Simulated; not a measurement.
# Pt4Fe5Al5, PBE: a self-consistent calculation at fixed positions

Program: an electronic-structure code (development build), plane waves with its own PAW datasets. The cell is a stack of two films. It was generated, and needn't be a real material.

## Input

Lengths are in Å, energies in eV and positions fractional. Keys for the starting density, mixing and convergence are left out.

```yaml
crystal:
  lattice:
    - [2.763739, -0.002956, 0.000951]
    - [-0.003549, 3.316201, 0.004071]
    - [0.006542, 0.023326, 18.97488]
  atoms:
    - { symbol: Pt, position: [0.109028, 0.985139, 0.040048] }
    - { symbol: Pt, position: [0.593152, 0.503256, 0.117189] }
    - { symbol: Pt, position: [0.094135, 0.980097, 0.192344] }
    - { symbol: Pt, position: [0.579665, 0.482352, 0.274183] }
    - { symbol: Fe, position: [0.643179, 0.588861, 0.43783] }
    - { symbol: Fe, position: [0.648812, 0.586527, 0.569457] }
    - { symbol: Fe, position: [0.638849, 0.588927, 0.702849] }
    - { symbol: Fe, position: [0.654213, 0.578129, 0.834468] }
    - { symbol: Fe, position: [0.650046, 0.589938, 0.964484] }
    - { symbol: Al, position: [0.153403, 0.080149, 0.3733] }
    - { symbol: Al, position: [0.15805, 0.100594, 0.503519] }
    - { symbol: Al, position: [0.134186, 0.080509, 0.63643] }
    - { symbol: Al, position: [0.137122, 0.080677, 0.768336] }
    - { symbol: Al, position: [0.145414, 0.077591, 0.899422] }
kpoints:
  mp_grid: { grid: [6, 5, 1], shift: [0.5, 0.0, 0.5] }
magnetization:
  spin_polarized: false
scf:
  occupations: { method: fermi_dirac }
  lower_state_search: "off"
hamiltonian:
  pseudopotentials: { kind: paw }
  xc: pbe
basis:
  ecutwfc: 420
```

## Result

- Free energy: -75182.4421 eV per cell, -5370.1744 eV per atom (its zero depends on the PAW datasets)
- Energy extrapolated to zero smearing: -75182.1325 eV per cell
- Valence electrons: 167
- k-points at the start of the run: 15
- Spin: not polarised

Electrons near each atom are the smooth valence density's integral over a sphere (radii in Å: Pt 1.40, Fe 1.40, Al 1.40). The spheres may overlap, only waves up to 11 Å⁻¹ are summed, and the values aren't ionic charges.

| Atom | Electrons |
|---|---|
| Pt 1 | 17.43 |
| Pt 2 | 17.50 |
| Pt 3 | 17.42 |
| Pt 4 | 17.15 |
| Fe 5 | 16.16 |
| Fe 6 | 16.19 |
| Fe 7 | 16.21 |
| Fe 8 | 16.24 |
| Fe 9 | 16.26 |
| Al 10 | 2.51 |
| Al 11 | 2.84 |
| Al 12 | 2.82 |
| Al 13 | 2.86 |
| Al 14 | 2.83 |

Long-wave Fourier components of the smooth valence density, as its integral over the cell times exp(-iG·r), in electrons:

| h k l | d, Å | Re | Im |
|---|---|---|---|
| 0 0 1 | 18.975 | 19.6 | -12.7 |
| 0 0 2 | 9.487 | 2.44 | -17.8 |
| 0 0 3 | 6.325 | -6.46 | -1.30 |
| 0 0 4 | 4.744 | 10.2 | 3.53 |
| 0 0 5 | 3.795 | 7.13 | -11.3 |
| 0 1 0 | 3.316 | -48.6 | 30.9 |
| 0 1 1 | 3.268 | 2.57 | -16.6 |
| 0 1 -1 | 3.265 | 25.6 | 13.3 |
| 0 0 6 | 3.163 | -4.79 | 1.10 |
| 0 1 2 | 3.133 | 0.48 | -4.31 |
| 0 1 -2 | 3.128 | 3.32 | 18.5 |
| 0 1 3 | 2.940 | 2.37 | -4.68 |
| 0 1 -3 | 2.934 | 0.25 | 3.10 |
| 1 0 0 | 2.764 | -32.9 | 40.5 |

This state isn't known to be the ground state.
